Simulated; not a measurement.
# C2H8N4O2, r2SCAN: a self-consistent calculation at fixed positions

Program: an electronic-structure code (development build), plane waves with its own PAW datasets. The cell matches entry 9017318 of the Crystallography Open Database, at 0.966 times its volume per atom.

## Input

Lengths are in Å, energies in eV and positions fractional. Keys for the starting density, mixing and convergence are left out.

```yaml
crystal:
  lattice:
    - [5.50136695, 0.0, 0.0]
    - [0.0, 5.50136695, 0.0]
    - [0.0, 0.0, 4.63044075]
  atoms:
    - { symbol: C, position: [0.0, 0.5, 0.326] }
    - { symbol: C, position: [0.5, 0.0, 0.674] }
    - { symbol: H, position: [0.2575, 0.7575, 0.2827] }
    - { symbol: H, position: [0.7575, 0.7425, 0.7173] }
    - { symbol: H, position: [0.7425, 0.2425, 0.2827] }
    - { symbol: H, position: [0.2425, 0.2575, 0.7173] }
    - { symbol: H, position: [0.1441, 0.6441, 0.962] }
    - { symbol: H, position: [0.6441, 0.8559, 0.038] }
    - { symbol: H, position: [0.8559, 0.3559, 0.962] }
    - { symbol: H, position: [0.3559, 0.1441, 0.038] }
    - { symbol: "N", position: [0.1459, 0.6459, 0.1766] }
    - { symbol: "N", position: [0.6459, 0.8541, 0.8234] }
    - { symbol: "N", position: [0.8541, 0.3541, 0.1766] }
    - { symbol: "N", position: [0.3541, 0.1459, 0.8234] }
    - { symbol: O, position: [0.0, 0.5, 0.5953] }
    - { symbol: O, position: [0.5, 0.0, 0.4047] }
kpoints:
  mp_grid: { grid: [3, 3, 4], shift: [0.0, 0.0, 0.0] }
magnetization:
  spin_polarized: false
scf:
  occupations: { method: tetrahedron }
  lower_state_search: "off"
hamiltonian:
  pseudopotentials: { kind: paw }
  xc: r2scan
basis:
  ecutwfc: 500
```

## Result

- Free energy: -3310.7707 eV per cell, -206.9232 eV per atom (its zero depends on the PAW datasets)
- Valence electrons: 48
- k-points at the start of the run: 9
- Spin: not polarised

Electrons near each atom are the smooth valence density's integral over a sphere (radii in Å: C 1.06, H 0.66, N 1.02, O 0.95). The spheres may overlap, only waves up to 11 Å⁻¹ are summed, and the values aren't ionic charges.

| Atom | Electrons |
|---|---|
| C 1 | 5.74 |
| C 2 | 5.74 |
| H 3 | 0.98 |
| H 4 | 0.98 |
| H 5 | 0.98 |
| H 6 | 0.98 |
| H 7 | 0.99 |
| H 8 | 0.99 |
| H 9 | 0.99 |
| H 10 | 0.99 |
| N 11 | 5.72 |
| N 12 | 5.72 |
| N 13 | 5.72 |
| N 14 | 5.72 |
| O 15 | 6.03 |
| O 16 | 6.03 |

Long-wave Fourier components of the smooth valence density, as its integral over the cell times exp(-iG·r), in electrons:

| h k l | d, Å | Re | Im |
|---|---|---|---|
| 0 0 1 | 4.630 | -1.57 | 0.00 |
| 1 1 0 | 3.890 | -22.3 | 0.00 |
| 1 -1 0 | 3.890 | -22.3 | 0.00 |
| 0 1 1 | 3.543 | 0.00 | 6.71 |
| 0 1 -1 | 3.543 | 0.00 | -6.71 |
| 1 0 1 | 3.543 | 0.00 | -6.71 |
| 1 0 -1 | 3.543 | 0.00 | 6.71 |
| 1 1 1 | 2.978 | 6.28 | -9.65 |
| 1 1 -1 | 2.978 | 6.28 | 9.65 |
| 1 -1 1 | 2.978 | 6.28 | 9.65 |
| 1 -1 -1 | 2.978 | 6.28 | -9.65 |
| 0 2 0 | 2.751 | 6.41 | 0.00 |
| 2 0 0 | 2.751 | 6.41 | 0.00 |
| 1 2 0 | 2.460 | -10.2 | 0.00 |

This state isn't known to be the ground state.
